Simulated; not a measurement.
# I, r2SCAN: a self-consistent calculation at fixed positions

Program: an electronic-structure code (development build), plane waves with its own PAW datasets. The system is an isolated atom, molecule or cluster in a periodic box.

## Input

Lengths are in Å, energies in eV and positions fractional. Keys for the starting density, mixing and convergence are left out.

```yaml
crystal:
  lattice:
    - [10.230649, 0.0, 0.0]
    - [0.0, 10.915103, 0.0]
    - [0.0, 0.0, 8.620074]
  atoms:
    - { symbol: I, position: [0.201353, 0.712932, 0.669651] }
kpoints:
  mp_grid: { grid: [1, 1, 1], shift: [0.0, 0.0, 0.0] }
magnetization:
  spin_polarized: false
scf:
  occupations: { method: fermi_dirac, width: 0.08 }
  lower_state_search: "off"
hamiltonian:
  pseudopotentials: { kind: paw }
  xc: r2scan
basis:
  ecutwfc: 500
```

## Result

- Free energy: -7526.5405 eV per cell, -7526.5405 eV per atom (its zero depends on the PAW datasets)
- Energy extrapolated to zero smearing: -7526.4324 eV per cell
- Valence electrons: 17
- k-points at the start of the run: 1
- Spin: not polarised

Electrons near each atom are the smooth valence density's integral over a sphere (radii in Å: I 1.40). The spheres may overlap, only waves up to 11 Å⁻¹ are summed, and the values aren't ionic charges.

| Atom | Electrons |
|---|---|
| I 1 | 14.88 |

Long-wave Fourier components of the smooth valence density, as its integral over the cell times exp(-iG·r), in electrons:

| h k l | d, Å | Re | Im |
|---|---|---|---|
| 0 1 0 | 10.915 | -3.74 | 15.8 |
| 1 0 0 | 10.231 | 4.85 | -15.4 |
| 0 0 1 | 8.620 | -7.62 | 13.8 |
| 1 1 0 | 7.464 | 13.2 | 7.88 |
| 1 -1 0 | 7.464 | -15.3 | -1.12 |
| 0 1 1 | 6.765 | -11.1 | -10.1 |
| 0 1 -1 | 6.765 | 14.5 | -4.04 |
| 1 0 1 | 6.592 | 10.3 | 10.8 |
| 1 0 -1 | 6.592 | -14.7 | 2.96 |
| 1 1 1 | 5.643 | -12.4 | 7.21 |
| 1 1 -1 | 5.643 | 0.48 | -14.3 |
| 1 -1 1 | 5.643 | 7.82 | -12.0 |
| 1 -1 -1 | 5.643 | 6.00 | 13.0 |
| 0 2 0 | 5.458 | -12.7 | -6.36 |

This state isn't known to be the ground state.
